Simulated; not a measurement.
# PCuHf, a composed functional: a self-consistent calculation at fixed positions

Program: an electronic-structure code (development build), plane waves with its own PAW datasets. The cell is strained, with displaced atoms. It was generated, and needn't be a real material.

## Input

Lengths are in Å, energies in eV and positions fractional. Keys for the starting density, mixing and convergence are left out.

```yaml
crystal:
  lattice:
    - [1.91527, 3.340539, -0.057806]
    - [-1.903001, 3.333456, -0.020976]
    - [-0.059719, -0.073752, 6.293639]
  atoms:
    - { symbol: P, position: [0.334648, 0.358147, 0.232835] }
    - { symbol: Cu, position: [0.309071, 0.377181, 0.642109], spin: 1.0 }
    - { symbol: Hf, position: [0.000244, 0.033235, 0.005757] }
kpoints:
  mp_grid: { grid: [3, 3, 2], shift: [0, 0, 0] }
magnetization:
  spin_polarized: true
scf:
  occupations: { method: fermi_dirac }
hamiltonian:
  pseudopotentials: { kind: paw }
  xc:
    exchange: pbe
    correlation: pbe
    exx: { coeff: 0.363, omega: 0.294 }
basis:
  ecutwfc: 420
```

## Result

The hybrid ran on the mesh above. Its free energy and density were then corrected to a 5×5×3 mesh, by adding the change that a PBE run showed between the two meshes.

- Free energy: -23101.5215 eV per cell, -7700.5072 eV per atom (its zero depends on the PAW datasets)
- Valence electrons: 50
- k-points at the start of the run: 10
- Spin: collinear
- Total spin moment of the cell: about 0.2 μB

Electrons near each atom are the smooth valence density's integral over a sphere (radii in Å: P 1.39, Cu 1.40, Hf 1.40). The spheres may overlap, only waves up to 11 Å⁻¹ are summed, and the values aren't ionic charges. The spin moments are the program's own, from other spheres that don't overlap.

| Atom | Electrons | Spin moment, μB |
|---|---|---|
| P 1 | 4.55 | -0.03 |
| Cu 2 | 18.14 | 0.01 |
| Hf 3 | 23.65 | 0.08 |

Long-wave Fourier components of the smooth valence density, as its integral over the cell times exp(-iG·r), in electrons:

| h k l | d, Å | Re | Im |
|---|---|---|---|
| 0 0 1 | 6.292 | 12.5 | 8.94 |
| 1 1 0 | 3.336 | 11.2 | 12.3 |
| 1 0 0 | 3.318 | 11.6 | -16.2 |
| 0 1 0 | 3.309 | 5.53 | -16.1 |
| 0 0 2 | 3.146 | 12.5 | -16.4 |
| 1 1 -1 | 2.977 | 29.2 | -7.22 |
| 1 0 -1 | 2.970 | 11.2 | 12.1 |
| 0 1 1 | 2.934 | 29.4 | -5.14 |
| 0 1 -1 | 2.923 | 16.5 | 10.3 |
| 1 1 1 | 2.919 | 11.0 | -16.0 |
| 1 0 1 | 2.902 | 29.1 | 4.19 |
| 1 1 -2 | 2.316 | 3.74 | -10.0 |
| 1 0 -2 | 2.316 | 27.4 | -0.48 |
| 0 1 2 | 2.285 | 7.07 | 7.43 |

This state isn't known to be the ground state.
